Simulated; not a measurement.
# Na2Cu2Eu4, PBE +U: a self-consistent calculation at fixed positions

Program: an electronic-structure code (development build), plane waves with its own PAW datasets. The cell is a known structure type with other elements put in, at an estimated volume. It was generated, and needn't be a real material.

## Input

Lengths are in Å, energies in eV and positions fractional. Keys for the starting density, mixing and convergence are left out.

```yaml
crystal:
  lattice:
    - [1.04404749, -1.71512848, -3.30443504]
    - [1.04404749, -5.7309273, 3.30443504]
    - [6.11608904, 3.72302789, 0.0]
  atoms:
    - { symbol: Na, position: [0.0, 0.0, 0.0] }
    - { symbol: Na, position: [0.5, 0.5, 0.0] }
    - { symbol: Cu, position: [0.0, 0.5, 0.5] }
    - { symbol: Cu, position: [0.5, 0.0, 0.5] }
    - { symbol: Eu, position: [0.0, 0.222, 0.666] }
    - { symbol: Eu, position: [0.5, 0.722, 0.666] }
    - { symbol: Eu, position: [0.0, 0.778, 0.334] }
    - { symbol: Eu, position: [0.5, 0.278, 0.334] }
kpoints:
  mp_grid: { grid: [5, 3, 3], shift: [0.0, 0.0, 0.0] }
magnetization:
  spin_polarized: true
scf:
  occupations: { method: methfessel_paxton, width: 0.0523 }
hamiltonian:
  pseudopotentials: { kind: paw }
  xc: pbe
  hubbard:
    projectors: all-electron-ortho-atomic
    sites:
      - { species: Cu, l: d, u: 7.11, j: 0.71 }
      - { species: Eu, l: f, u: 5.64, j: 0.62 }
basis:
  ecutwfc: 420
```

## Result

- Free energy: -51277.6772 eV per cell, -6409.7097 eV per atom (its zero depends on the PAW datasets)
- Energy extrapolated to zero smearing: -51277.6769 eV per cell
- Valence electrons: 124
- k-points at the start of the run: 23 (the crystal's symmetry wasn't imposed)
- Spin: collinear
- Total spin moment of the cell: about 0.0 μB

Electrons near each atom are the smooth valence density's integral over a sphere (radii in Å: Na 1.40, Cu 1.40, Eu 1.40). The spheres may overlap, only waves up to 11 Å⁻¹ are summed, and the values aren't ionic charges. The spin moments are the program's own, from other spheres that don't overlap.

| Atom | Electrons | Spin moment, μB |
|---|---|---|
| Na 1 | 8.39 | 0.00 |
| Na 2 | 8.39 | 0.00 |
| Cu 3 | 19.32 | 0.00 |
| Cu 4 | 19.32 | 0.00 |
| Eu 5 | 15.26 | 6.74 |
| Eu 6 | 15.26 | -6.74 |
| Eu 7 | 15.26 | -6.74 |
| Eu 8 | 15.26 | 6.74 |

Long-wave Fourier components of the smooth valence density, as its integral over the cell times exp(-iG·r), in electrons:

| h k l | d, Å | Re | Im |
|---|---|---|---|
| 0 0 1 | 6.803 | -49.4 | 0.00 |
| 0 0 2 | 3.402 | 23.5 | 0.00 |
| 1 1 0 | 3.304 | -9.41 | 0.00 |
| 1 -1 0 | 3.304 | -9.41 | 0.00 |
| 0 2 -1 | 3.304 | -9.41 | 0.00 |
| 1 1 -1 | 3.182 | 5.08 | 0.00 |
| 1 -1 1 | 3.182 | 5.08 | 0.00 |
| 0 2 0 | 3.182 | 5.07 | 0.00 |
| 1 1 1 | 2.800 | 69.0 | 0.00 |
| 1 -1 -1 | 2.800 | 69.0 | 0.00 |
| 0 2 -2 | 2.800 | 69.0 | 0.00 |
| 1 -1 2 | 2.589 | 11.4 | 0.00 |
| 0 2 1 | 2.589 | 11.5 | 0.00 |
| 1 1 -2 | 2.589 | 11.4 | 0.00 |

This state isn't known to be the ground state.
